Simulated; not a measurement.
# Ir8Th4, PBE: a self-consistent calculation at fixed positions

Program: an electronic-structure code (development build), plane waves with its own PAW datasets. The cell is a crystal's, with a point defect. It was generated, and needn't be a real material.

## Input

Lengths are in Å, energies in eV and positions fractional. Keys for the starting density, mixing and convergence are left out.

```yaml
crystal:
  lattice:
    - [-4.182238, 7.830395, 4.038562]
    - [3.958618, -0.067662, 3.950265]
    - [3.991237, 3.869837, -0.100281]
  atoms:
    - { symbol: Ir, position: [0.324683, 0.96725, 0.557833] }
    - { symbol: Th, position: [0.828006, 0.397562, 0.621314] }
    - { symbol: Ir, position: [0.051173, 0.680694, 0.6453] }
    - { symbol: Ir, position: [0.546101, 0.205696, 0.619187] }
    - { symbol: Ir, position: [0.308997, 0.920746, 0.113845] }
    - { symbol: Ir, position: [0.813475, 0.433219, 0.121187] }
    - { symbol: Ir, position: [0.322476, 0.453306, 0.592546] }
    - { symbol: Ir, position: [0.805974, 0.93407, 0.613321] }
    - { symbol: Ir, position: [0.993843, 0.965317, 0.022597] }
    - { symbol: Th, position: [0.48637, 0.502985, 0.015708] }
    - { symbol: Th, position: [0.130197, 0.388894, 0.226116] }
    - { symbol: Th, position: [0.638548, 0.890643, 0.240431] }
kpoints:
  mp_grid: { grid: [2, 4, 4], shift: [0.5, 0.5, 0.5] }
magnetization:
  spin_polarized: false
scf:
  occupations: { method: fermi_dirac }
  lower_state_search: "off"
hamiltonian:
  pseudopotentials: { kind: paw }
  xc: pbe
basis:
  ecutwfc: 420
```

## Result

- Free energy: -148421.7372 eV per cell, -12368.4781 eV per atom (its zero depends on the PAW datasets)
- Energy extrapolated to zero smearing: -148421.5501 eV per cell
- Valence electrons: 184
- k-points at the start of the run: 16
- Spin: not polarised

Electrons near each atom are the smooth valence density's integral over a sphere (radii in Å: Ir 1.40, Th 1.40). The spheres may overlap, only waves up to 11 Å⁻¹ are summed, and the values aren't ionic charges.

| Atom | Electrons |
|---|---|
| Ir 1 | 15.91 |
| Th 2 | 9.03 |
| Ir 3 | 15.86 |
| Ir 4 | 15.96 |
| Ir 5 | 15.86 |
| Ir 6 | 16.02 |
| Ir 7 | 15.92 |
| Ir 8 | 16.03 |
| Ir 9 | 15.58 |
| Th 10 | 8.60 |
| Th 11 | 8.53 |
| Th 12 | 8.59 |

Long-wave Fourier components of the smooth valence density, as its integral over the cell times exp(-iG·r), in electrons:

| h k l | d, Å | Re | Im |
|---|---|---|---|
| 1 0 0 | 9.330 | 2.45 | -4.87 |
| 0 1 0 | 4.819 | 10.3 | 3.05 |
| 0 1 1 | 4.764 | 0.19 | 4.46 |
| 1 0 1 | 4.746 | 12.7 | 5.35 |
| 2 0 0 | 4.665 | -8.99 | 27.6 |
| 0 0 1 | 4.647 | -15.5 | 10.8 |
| 1 -1 0 | 4.601 | -13.2 | -20.3 |
| 1 1 1 | 4.496 | -19.3 | -28.4 |
| 1 -1 -1 | 4.028 | 2.87 | -5.64 |
| 1 1 0 | 4.020 | 5.63 | 12.1 |
| 2 0 1 | 3.909 | 6.92 | 6.36 |
| 1 0 -1 | 3.748 | 12.6 | 6.51 |
| 2 -1 0 | 3.667 | -1.31 | 4.68 |
| 2 1 1 | 3.584 | 8.38 | -2.60 |

This state isn't known to be the ground state.
